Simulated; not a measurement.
# CoCl2, HSE06: a self-consistent calculation at fixed positions

Program: an electronic-structure code (development build), plane waves with its own PAW datasets. The cell is a known structure type with other elements put in, then strained and with its atoms displaced. It was generated, and needn't be a real material.

## Input

Lengths are in Å, energies in eV and positions fractional. Keys for the starting density, mixing and convergence are left out.

```yaml
crystal:
  lattice:
    - [3.50551, -0.03607, -0.024746]
    - [-1.783993, 3.116166, 0.052573]
    - [-0.040807, 0.076544, 5.867494]
  atoms:
    - { symbol: Co, position: [0.959795, 0.991881, 0.005354], spin: 3.0 }
    - { symbol: Cl, position: [0.669669, 0.354754, 0.21912] }
    - { symbol: Cl, position: [0.322254, 0.680707, 0.775255] }
kpoints:
  mp_grid: { grid: [4, 4, 2], shift: [0, 0, 0] }
magnetization:
  spin_polarized: true
scf:
  occupations: { method: fermi_dirac, width: 0.039 }
hamiltonian:
  pseudopotentials: { kind: paw }
  xc: hse06
basis:
  ecutwfc: 420
```

## Result

The hybrid ran on the mesh above. Its free energy and density were then corrected to a 6×6×3 mesh, by adding the change that a PBE run showed between the two meshes.

- Free energy: -7288.0743 eV per cell, -2429.3581 eV per atom (its zero depends on the PAW datasets)
- Valence electrons: 31
- k-points at the start of the run: 20
- Spin: collinear
- Total spin moment of the cell: about 3.0 μB

Electrons near each atom are the smooth valence density's integral over a sphere (radii in Å: Co 1.39, Cl 1.28). The spheres may overlap, only waves up to 11 Å⁻¹ are summed, and the values aren't ionic charges. The spin moments are the program's own, from other spheres that don't overlap.

| Atom | Electrons | Spin moment, μB |
|---|---|---|
| Co 1 | 16.18 | 2.65 |
| Cl 2 | 6.33 | 0.11 |
| Cl 3 | 6.30 | 0.11 |

Long-wave Fourier components of the smooth valence density, as its integral over the cell times exp(-iG·r), in electrons:

| h k l | d, Å | Re | Im |
|---|---|---|---|
| 0 0 1 | 5.866 | 17.4 | -0.46 |
| 0 1 0 | 3.097 | 8.75 | 1.07 |
| 1 -1 0 | 3.077 | 8.55 | 2.00 |
| 1 0 0 | 3.024 | 8.76 | 3.04 |
| 0 0 2 | 2.933 | 6.01 | -1.06 |
| 0 1 1 | 2.768 | 6.12 | 0.78 |
| 1 -1 -1 | 2.753 | 16.1 | 3.32 |
| 0 1 -1 | 2.710 | 16.1 | 0.43 |
| 1 -1 1 | 2.697 | 6.09 | 1.12 |
| 1 0 1 | 2.689 | 16.1 | 2.75 |
| 1 0 -1 | 2.687 | 5.61 | 3.30 |
| 0 1 2 | 2.157 | 10.8 | -0.20 |
| 1 -1 -2 | 2.150 | 12.6 | 3.00 |
| 1 0 2 | 2.106 | 12.4 | 2.00 |

This state isn't known to be the ground state.
